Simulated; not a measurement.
# Cu2Co4O8, PBE +U: a self-consistent calculation at fixed positions

Program: an electronic-structure code (development build), plane waves with its own PAW datasets. The cell is a known structure type with other elements put in, at an estimated volume. It was generated, and needn't be a real material.

## Input

Lengths are in Å, energies in eV and positions fractional. Keys for the starting density, mixing and convergence are left out.

```yaml
crystal:
  lattice:
    - [0.0, 4.0647514, 4.0647514]
    - [4.0647514, 0.0, 4.0647514]
    - [4.0647514, 4.0647514, 0.0]
  atoms:
    - { symbol: Cu, position: [0.125, 0.125, 0.125] }
    - { symbol: Cu, position: [0.875, 0.875, 0.875] }
    - { symbol: Co, position: [0.5, 0.5, 0.5] }
    - { symbol: Co, position: [0.0, 0.5, 0.5] }
    - { symbol: Co, position: [0.5, 0.5, 0.0] }
    - { symbol: Co, position: [0.5, 0.0, 0.5] }
    - { symbol: O, position: [0.2613, 0.2613, 0.2613] }
    - { symbol: O, position: [0.2839, 0.7387, 0.7387] }
    - { symbol: O, position: [0.2613, 0.2613, 0.7161] }
    - { symbol: O, position: [0.7387, 0.2839, 0.7387] }
    - { symbol: O, position: [0.7161, 0.2613, 0.2613] }
    - { symbol: O, position: [0.7387, 0.7387, 0.7387] }
    - { symbol: O, position: [0.2613, 0.7161, 0.2613] }
    - { symbol: O, position: [0.7387, 0.7387, 0.2839] }
kpoints:
  mp_grid: { grid: [4, 4, 4], shift: [0.0, 0.0, 0.0] }
magnetization:
  spin_polarized: true
scf:
  occupations: { method: fermi_dirac }
hamiltonian:
  pseudopotentials: { kind: paw }
  xc: pbe
  hubbard:
    projectors: all-electron-ortho-atomic
    sites:
      - { species: Co, l: d, u_eff: 2.33 }
      - { species: Cu, l: d, u_eff: 2.43 }
basis:
  ecutwfc: 420
```

## Result

- Free energy: -38281.2523 eV per cell, -2734.3752 eV per atom (its zero depends on the PAW datasets)
- Energy extrapolated to zero smearing: -38281.1128 eV per cell
- Valence electrons: 154
- k-points at the start of the run: 8
- Spin: collinear
- Total spin moment of the cell: about 1.7 μB

Electrons near each atom are the smooth valence density's integral over a sphere (radii in Å: Cu 1.40, Co 1.39, O 0.95). The spheres may overlap, only waves up to 11 Å⁻¹ are summed, and the values aren't ionic charges. The spin moments are the program's own, from other spheres that don't overlap.

| Atom | Electrons | Spin moment, μB |
|---|---|---|
| Cu 1 | 19.14 | 0.36 |
| Cu 2 | 19.14 | 0.36 |
| Co 3 | 17.49 | 0.07 |
| Co 4 | 17.49 | 0.07 |
| Co 5 | 17.49 | 0.07 |
| Co 6 | 17.49 | 0.07 |
| O 7 | 5.68 | 0.08 |
| O 8 | 5.68 | 0.08 |
| O 9 | 5.68 | 0.08 |
| O 10 | 5.68 | 0.08 |
| O 11 | 5.68 | 0.08 |
| O 12 | 5.68 | 0.08 |
| O 13 | 5.68 | 0.08 |
| O 14 | 5.68 | 0.08 |

Long-wave Fourier components of the smooth valence density, as its integral over the cell times exp(-iG·r), in electrons:

| h k l | d, Å | Re | Im |
|---|---|---|---|
| 0 0 1 | 4.694 | -10.2 | 0.00 |
| 0 1 0 | 4.694 | -10.2 | 0.00 |
| 1 0 0 | 4.694 | -10.2 | 0.00 |
| 1 1 1 | 4.694 | 10.2 | 0.00 |
| 0 1 -1 | 2.874 | 29.1 | 0.00 |
| 1 0 -1 | 2.874 | 29.1 | 0.00 |
| 1 1 2 | 2.874 | -29.1 | 0.00 |
| 1 2 1 | 2.874 | -29.1 | 0.00 |
| 1 -1 0 | 2.874 | 29.1 | 0.00 |
| 2 1 1 | 2.874 | -29.1 | 0.00 |
| 0 1 2 | 2.451 | -39.7 | 0.00 |
| 0 2 1 | 2.451 | -39.7 | 0.00 |
| 1 0 2 | 2.451 | -39.7 | 0.00 |
| 1 1 -1 | 2.451 | 39.7 | 0.00 |

This state isn't known to be the ground state.
